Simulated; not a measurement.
# LiScO2, PBE: a self-consistent calculation at fixed positions

Program: an electronic-structure code (development build), plane waves with its own PAW datasets. The cell is a known structure type with other elements put in, then strained and with its atoms displaced. It was generated, and needn't be a real material.

## Input

Lengths are in Å, energies in eV and positions fractional. Keys for the starting density, mixing and convergence are left out.

```yaml
crystal:
  lattice:
    - [2.995735, -0.024208, 0.043434]
    - [-1.518833, 2.641391, 0.040445]
    - [0.088378, -1.629899, 5.099916]
  atoms:
    - { symbol: Li, position: [0.487527, 0.994917, 0.505738] }
    - { symbol: Sc, position: [0.016427, 0.989609, 0.985089] }
    - { symbol: O, position: [0.258156, 0.553732, 0.787641] }
    - { symbol: O, position: [0.725165, 0.445614, 0.202476] }
kpoints:
  mp_grid: { grid: [7, 7, 4], shift: [0.0, 0.5, 0.5] }
magnetization:
  spin_polarized: false
scf:
  occupations: { method: fermi_dirac }
  lower_state_search: "off"
hamiltonian:
  pseudopotentials: { kind: paw }
  xc: pbe
basis:
  ecutwfc: 420
```

## Result

- Free energy: -3481.7199 eV per cell, -870.4300 eV per atom (its zero depends on the PAW datasets)
- Energy extrapolated to zero smearing: -3481.7199 eV per cell
- Valence electrons: 26
- k-points at the start of the run: 98
- Spin: not polarised

Electrons near each atom are the smooth valence density's integral over a sphere (radii in Å: Li 1.40, Sc 1.40, O 0.95). The spheres may overlap, only waves up to 11 Å⁻¹ are summed, and the values aren't ionic charges.

| Atom | Electrons |
|---|---|
| Li 1 | 2.82 |
| Sc 2 | 10.65 |
| O 3 | 5.81 |
| O 4 | 5.75 |

Long-wave Fourier components of the smooth valence density, as the integral over the cell of the density times exp(-iG·r), in electrons:

| h k l | d, Å | Re | Im |
|---|---|---|---|
| 0 0 1 | 5.135 | 9.27 | 0.95 |
| 1 -1 0 | 2.583 | 1.81 | -1.10 |
| 0 1 -1 | 2.569 | 4.40 | -0.28 |
| 1 0 0 | 2.568 | 2.92 | -0.76 |
| 0 0 2 | 2.568 | 0.18 | 0.48 |
| 0 1 0 | 2.523 | -0.45 | 0.40 |
| 1 -1 1 | 2.483 | -0.85 | -1.03 |
| 1 0 -1 | 2.413 | -0.82 | -0.99 |
| 1 0 1 | 2.195 | 12.7 | 0.57 |
| 1 -1 -1 | 2.165 | 11.9 | -0.92 |
| 0 1 -2 | 2.123 | 12.5 | -0.78 |
| 0 1 1 | 2.048 | -0.95 | 0.55 |
| 1 -1 2 | 1.998 | 0.80 | -0.10 |
| 1 0 -2 | 1.933 | -0.17 | -1.31 |

This state isn't known to be the ground state.
